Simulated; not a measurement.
# Te4Ge4, PBEsol: a self-consistent calculation at fixed positions

Program: an electronic-structure code (development build), plane waves with its own PAW datasets. The cell is a slab in vacuum. It was generated, and needn't be a real material.

## Input

Lengths are in Å, energies in eV and positions fractional. Keys for the starting density, mixing and convergence are left out.

```yaml
crystal:
  lattice:
    - [3.907793, 0.0, 0.0]
    - [-1.929437, 3.430111, 0.0]
    - [0.0, 0.0, 20.557445]
  atoms:
    - { symbol: Te, position: [0.345128, 0.779305, 0.13749] }
    - { symbol: Te, position: [0.929601, 0.133673, 0.292799] }
    - { symbol: Te, position: [0.59977, 0.49719, 0.430673] }
    - { symbol: Te, position: [0.236135, 0.807123, 0.590881] }
    - { symbol: Ge, position: [0.873087, 0.070763, 0.056937] }
    - { symbol: Ge, position: [0.61246, 0.463914, 0.197317] }
    - { symbol: Ge, position: [0.128805, 0.791472, 0.374043] }
    - { symbol: Ge, position: [0.986826, 0.107225, 0.51638] }
kpoints:
  mp_grid: { grid: [5, 5, 1], shift: [0.5, 0.5, 0.0] }
magnetization:
  spin_polarized: false
scf:
  occupations: { method: fermi_dirac }
  lower_state_search: "off"
hamiltonian:
  pseudopotentials: { kind: paw }
  xc: pbesol
basis:
  ecutwfc: 420
```

## Result

- Free energy: -44614.5883 eV per cell, -5576.8235 eV per atom (its zero depends on the PAW datasets)
- Energy extrapolated to zero smearing: -44614.5256 eV per cell
- Valence electrons: 120
- k-points at the start of the run: 13
- Spin: not polarised

Electrons near each atom are the smooth valence density's integral over a sphere (radii in Å: Te 1.40, Ge 1.40). The spheres may overlap, only waves up to 11 Å⁻¹ are summed, and the values aren't ionic charges.

| Atom | Electrons |
|---|---|
| Te 1 | 14.43 |
| Te 2 | 14.20 |
| Te 3 | 14.53 |
| Te 4 | 14.16 |
| Ge 5 | 12.71 |
| Ge 6 | 13.09 |
| Ge 7 | 13.50 |
| Ge 8 | 12.99 |

Long-wave Fourier components of the smooth valence density, as its integral over the cell times exp(-iG·r), in electrons:

| h k l | d, Å | Re | Im |
|---|---|---|---|
| 0 0 1 | 20.557 | -27.6 | -51.7 |
| 0 0 2 | 10.279 | 13.2 | -15.7 |
| 0 0 3 | 6.853 | -11.1 | -6.43 |
| 0 0 4 | 5.139 | -13.2 | -9.85 |
| 0 0 5 | 4.112 | 8.66 | 5.53 |
| 0 1 0 | 3.430 | 12.1 | 8.85 |
| 0 0 6 | 3.426 | -6.57 | -6.57 |
| 1 0 0 | 3.406 | 12.8 | -0.89 |
| 1 -1 0 | 3.385 | 3.84 | 3.08 |
| 0 1 1 | 3.383 | 0.28 | -1.47 |
| 0 1 -1 | 3.383 | 2.27 | -8.27 |
| 1 0 1 | 3.360 | -1.00 | 10.2 |
| 1 0 -1 | 3.360 | -19.7 | 9.50 |
| 1 -1 1 | 3.340 | -3.91 | 8.38 |

This state isn't known to be the ground state.
